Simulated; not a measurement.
# C3Tm, LC-ωPBE: a self-consistent calculation at fixed positions

Program: an electronic-structure code (development build), plane waves with its own PAW datasets. The cell is a known structure type with other elements put in, at an estimated volume. It was generated, and needn't be a real material.

## Input

Lengths are in Å, energies in eV and positions fractional. Keys for the starting density, mixing and convergence are left out.

```yaml
crystal:
  lattice:
    - [3.481549, 0.0, 0.0]
    - [0.0, 3.481549, 0.0]
    - [0.0, 0.0, 3.481549]
  atoms:
    - { symbol: C, position: [0.0, 0.5, 0.5] }
    - { symbol: C, position: [0.5, 0.0, 0.5] }
    - { symbol: C, position: [0.5, 0.5, 0.0] }
    - { symbol: Tm, position: [0.0, 0.0, 0.0] }
kpoints:
  mp_grid: { grid: [3, 3, 3], shift: [0, 0, 0] }
magnetization:
  spin_polarized: false
scf:
  occupations: { method: fermi_dirac }
hamiltonian:
  pseudopotentials: { kind: paw }
  xc: lc_wpbe
basis:
  ecutwfc: 420
```

## Result

The hybrid ran on the mesh above. Its free energy and density were then corrected to a 5×5×5 mesh, by adding the change that a PBE run showed between the two meshes.

- Free energy: -13644.0580 eV per cell, -3411.0145 eV per atom (its zero depends on the PAW datasets)
- Valence electrons: 35
- Spin: not polarised

Electrons near each atom are the smooth valence density's integral over a sphere (radii in Å: C 1.06, Tm 1.40). The spheres may overlap, only waves up to 11 Å⁻¹ are summed, and the values aren't ionic charges.

| Atom | Electrons |
|---|---|
| C 1 | 3.28 |
| C 2 | 3.29 |
| C 3 | 3.24 |
| Tm 4 | 21.26 |

Long-wave Fourier components of the smooth valence density, as its integral over the cell times exp(-iG·r), in electrons:

| h k l | d, Å | Re | Im |
|---|---|---|---|
| 0 0 1 | 3.482 | 14.5 | 0.00 |
| 0 1 0 | 3.482 | 14.5 | 0.00 |
| 1 0 0 | 3.482 | 14.5 | 0.00 |
| 0 1 1 | 2.462 | 12.0 | 0.00 |
| 0 1 -1 | 2.462 | 12.0 | 0.00 |
| 1 0 1 | 2.462 | 12.0 | 0.00 |
| 1 0 -1 | 2.462 | 12.0 | 0.00 |
| 1 1 0 | 2.462 | 11.9 | 0.00 |
| 1 -1 0 | 2.462 | 11.9 | 0.00 |
| 1 1 1 | 2.010 | 14.7 | 0.00 |
| 1 1 -1 | 2.010 | 14.7 | 0.00 |
| 1 -1 1 | 2.010 | 14.7 | 0.00 |
| 1 -1 -1 | 2.010 | 14.7 | 0.00 |
| 0 0 2 | 1.741 | 11.8 | 0.00 |

This state isn't known to be the ground state.
